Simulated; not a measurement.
# Th4H8, PBE: a self-consistent calculation at fixed positions

Program: an electronic-structure code (development build), plane waves with its own PAW datasets. The cell is strained, with displaced atoms. It was generated, and needn't be a real material.

## Input

Lengths are in Å, energies in eV and positions fractional. Keys for the starting density, mixing and convergence are left out.

```yaml
crystal:
  lattice:
    - [-2.060158, 6.20637, 2.618326]
    - [6.145778, -2.058519, 2.564929]
    - [2.035642, 2.034003, -2.553243]
  atoms:
    - { symbol: Th, position: [0.994448, 0.999579, 0.992124] }
    - { symbol: Th, position: [0.005886, 0.508053, 0.509118] }
    - { symbol: Th, position: [0.495983, 0.998484, 0.478065] }
    - { symbol: Th, position: [0.504496, 0.503378, 0.998752] }
    - { symbol: H, position: [0.37775, 0.125537, 0.001301] }
    - { symbol: H, position: [0.390102, 0.631753, 0.481499] }
    - { symbol: H, position: [0.872306, 0.118156, 0.48979] }
    - { symbol: H, position: [0.886342, 0.623815, 0.998735] }
    - { symbol: H, position: [0.118755, 0.363156, 0.004835] }
    - { symbol: H, position: [0.128297, 0.885175, 0.517937] }
    - { symbol: H, position: [0.630575, 0.37587, 0.500483] }
    - { symbol: H, position: [0.62616, 0.875512, 0.994275] }
kpoints:
  mp_grid: { grid: [3, 3, 5], shift: [0.5, 0.0, 0.0] }
magnetization:
  spin_polarized: false
scf:
  occupations: { method: fermi_dirac }
  lower_state_search: "off"
hamiltonian:
  pseudopotentials: { kind: paw }
  xc: pbe
basis:
  ecutwfc: 420
```

## Result

- Free energy: -53067.1980 eV per cell, -4422.2665 eV per atom (its zero depends on the PAW datasets)
- Energy extrapolated to zero smearing: -53067.1106 eV per cell
- Valence electrons: 56
- k-points at the start of the run: 23
- Spin: not polarised

Electrons near each atom are the smooth valence density's integral over a sphere (radii in Å: Th 1.40, H 0.66). The spheres may overlap, only waves up to 11 Å⁻¹ are summed, and the values aren't ionic charges.

| Atom | Electrons |
|---|---|
| Th 1 | 8.49 |
| Th 2 | 8.48 |
| Th 3 | 8.49 |
| Th 4 | 8.48 |
| H 5 | 0.67 |
| H 6 | 0.68 |
| H 7 | 0.67 |
| H 8 | 0.68 |
| H 9 | 0.67 |
| H 10 | 0.68 |
| H 11 | 0.67 |
| H 12 | 0.68 |

Long-wave Fourier components of the smooth valence density, as its integral over the cell times exp(-iG·r), in electrons:

| h k l | d, Å | Re | Im |
|---|---|---|---|
| 1 0 0 | 6.481 | 0.00 | 0.09 |
| 0 1 0 | 6.413 | 0.16 | 0.72 |
| 1 -1 0 | 5.823 | 0.04 | -0.03 |
| 1 1 0 | 3.870 | 0.01 | 0.05 |
| 0 0 1 | 3.821 | 0.07 | -0.18 |
| 2 -1 0 | 3.486 | -0.12 | 0.66 |
| 1 -2 0 | 3.454 | 0.09 | 0.44 |
| 1 0 1 | 3.441 | 0.06 | 1.74 |
| 0 1 1 | 3.434 | -0.09 | -0.86 |
| 2 0 0 | 3.241 | 17.4 | -0.05 |
| 0 2 0 | 3.206 | 16.8 | -0.52 |
| 1 -1 -1 | 3.197 | 16.4 | -0.34 |
| 1 -1 1 | 3.191 | 16.8 | 0.81 |
| 1 0 -1 | 3.160 | 0.10 | -0.63 |

This state isn't known to be the ground state.
